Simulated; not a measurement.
# S6P2Bi2, PBE0: a self-consistent calculation at fixed positions

Program: an electronic-structure code (development build), plane waves with its own PAW datasets. The cell is a known structure type with other elements put in, at an estimated volume. It was generated, and needn't be a real material.

## Input

Lengths are in Å, energies in eV and positions fractional. Keys for the starting density, mixing and convergence are left out.

```yaml
crystal:
  lattice:
    - [6.307485, 0.0, 0.0]
    - [-3.07728, 5.517436, 0.0]
    - [-1.944203, -1.974812, 6.633655]
  atoms:
    - { symbol: S, position: [0.0761, 0.3345, 0.1901] }
    - { symbol: S, position: [0.9239, 0.6655, 0.8099] }
    - { symbol: S, position: [0.2883, 0.2543, 0.7368] }
    - { symbol: S, position: [0.7117, 0.7457, 0.2632] }
    - { symbol: S, position: [0.5024, 0.1401, 0.2804] }
    - { symbol: S, position: [0.4976, 0.8599, 0.7196] }
    - { symbol: P, position: [0.4546, 0.4375, 0.3312] }
    - { symbol: P, position: [0.5454, 0.5625, 0.6688] }
    - { symbol: Bi, position: [0.8822, 0.2511, 0.661] }
    - { symbol: Bi, position: [0.1178, 0.7489, 0.339] }
kpoints:
  mp_grid: { grid: [2, 2, 2], shift: [0, 0, 0] }
magnetization:
  spin_polarized: false
scf:
  occupations: { method: fermi_dirac }
hamiltonian:
  pseudopotentials: { kind: paw }
  xc: pbe0
basis:
  ecutwfc: 420
```

## Result

The hybrid ran on the mesh above. Its free energy and density were then corrected to a 4×4×3 mesh, by adding the change that a PBE run showed between the two meshes.

- Free energy: -31722.2483 eV per cell, -3172.2248 eV per atom (its zero depends on the PAW datasets)
- Valence electrons: 76
- k-points at the start of the run: 8
- Spin: not polarised

Electrons near each atom are the smooth valence density's integral over a sphere (radii in Å: S 1.32, P 1.39, Bi 1.40). The spheres may overlap, only waves up to 11 Å⁻¹ are summed, and the values aren't ionic charges.

| Atom | Electrons |
|---|---|
| S 1 | 5.46 |
| S 2 | 5.46 |
| S 3 | 5.51 |
| S 4 | 5.51 |
| S 5 | 5.46 |
| S 6 | 5.46 |
| P 7 | 5.38 |
| P 8 | 5.38 |
| Bi 9 | 12.82 |
| Bi 10 | 12.82 |

Long-wave Fourier components of the smooth valence density, as its integral over the cell times exp(-iG·r), in electrons:

| h k l | d, Å | Re | Im |
|---|---|---|---|
| 0 0 1 | 6.634 | -16.4 | 0.00 |
| 1 -1 0 | 5.415 | -6.55 | 0.00 |
| 0 1 0 | 5.288 | -5.62 | 0.00 |
| 1 0 0 | 5.113 | 7.55 | 0.00 |
| 1 0 -1 | 5.062 | 8.66 | 0.00 |
| 0 1 -1 | 4.867 | -11.7 | 0.00 |
| 1 -1 -1 | 4.421 | 15.7 | 0.00 |
| 1 -1 1 | 4.000 | -5.08 | 0.00 |
| 0 1 1 | 3.658 | 10.6 | 0.00 |
| 1 0 1 | 3.473 | -9.54 | 0.00 |
| 1 0 -2 | 3.425 | -9.02 | 0.00 |
| 0 0 2 | 3.317 | -25.4 | 0.00 |
| 0 1 -2 | 3.260 | 17.4 | 0.00 |
| 1 1 -1 | 3.187 | -20.6 | 0.00 |

This state isn't known to be the ground state.
